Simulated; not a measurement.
# Yb4Pt4, PBE: a self-consistent calculation at fixed positions

Program: an electronic-structure code (development build), plane waves with its own PAW datasets. The cell matches entry 1523928 of the Crystallography Open Database, at 1.009 times its volume per atom.

## Input

Lengths are in Å, energies in eV and positions fractional. Keys for the starting density, mixing and convergence are left out.

```yaml
crystal:
  lattice:
    - [6.8246569, 0.0, 0.0]
    - [0.0, 4.42875604, 0.0]
    - [0.0, 0.0, 5.50786417]
  atoms:
    - { symbol: Yb, position: [0.185, 0.25, 0.144] }
    - { symbol: Yb, position: [0.315, 0.75, 0.644] }
    - { symbol: Yb, position: [0.685, 0.25, 0.356] }
    - { symbol: Yb, position: [0.815, 0.75, 0.856] }
    - { symbol: Pt, position: [0.04, 0.25, 0.653] }
    - { symbol: Pt, position: [0.46, 0.75, 0.153] }
    - { symbol: Pt, position: [0.54, 0.25, 0.847] }
    - { symbol: Pt, position: [0.96, 0.75, 0.347] }
kpoints:
  mp_grid: { grid: [3, 4, 3], shift: [0.0, 0.0, 0.0] }
magnetization:
  spin_polarized: true
scf:
  occupations: { method: gaussian, width: 0.1107 }
hamiltonian:
  pseudopotentials: { kind: paw }
  xc: pbe
basis:
  ecutwfc: 420
```

## Result

- Free energy: -105280.0565 eV per cell, -13160.0071 eV per atom (its zero depends on the PAW datasets)
- Energy extrapolated to zero smearing: -105279.9999 eV per cell
- Valence electrons: 168
- k-points at the start of the run: 12
- Spin: collinear
- Total spin moment of the cell: about 0.7 μB

Electrons near each atom are the smooth valence density's integral over a sphere (radii in Å: Yb 1.40, Pt 1.40). The spheres may overlap, only waves up to 11 Å⁻¹ are summed, and the values aren't ionic charges. The spin moments are the program's own, from other spheres that don't overlap.

| Atom | Electrons | Spin moment, μB |
|---|---|---|
| Yb 1 | 22.17 | 0.18 |
| Yb 2 | 22.17 | 0.18 |
| Yb 3 | 22.17 | 0.18 |
| Yb 4 | 22.17 | 0.18 |
| Pt 5 | 17.09 | 0.01 |
| Pt 6 | 17.09 | 0.01 |
| Pt 7 | 17.09 | 0.01 |
| Pt 8 | 17.09 | 0.01 |

Long-wave Fourier components of the smooth valence density, as its integral over the cell times exp(-iG·r), in electrons:

| h k l | d, Å | Re | Im |
|---|---|---|---|
| 1 0 1 | 4.286 | -11.8 | 0.00 |
| 1 0 -1 | 4.286 | -11.8 | 0.00 |
| 0 1 1 | 3.451 | -15.5 | 0.00 |
| 0 1 -1 | 3.451 | 15.5 | 0.00 |
| 2 0 0 | 3.412 | -5.77 | 0.00 |
| 1 1 1 | 3.080 | -31.5 | 0.00 |
| 1 1 -1 | 3.080 | -31.5 | 0.00 |
| 1 -1 1 | 3.080 | 31.5 | 0.00 |
| 1 -1 -1 | 3.080 | 31.5 | 0.00 |
| 2 0 1 | 2.901 | -20.2 | 0.00 |
| 2 0 -1 | 2.901 | 20.2 | 0.00 |
| 0 0 2 | 2.754 | -28.7 | 0.00 |
| 2 1 0 | 2.703 | -63.7 | 0.00 |
| 2 -1 0 | 2.703 | 63.7 | 0.00 |

This state isn't known to be the ground state.
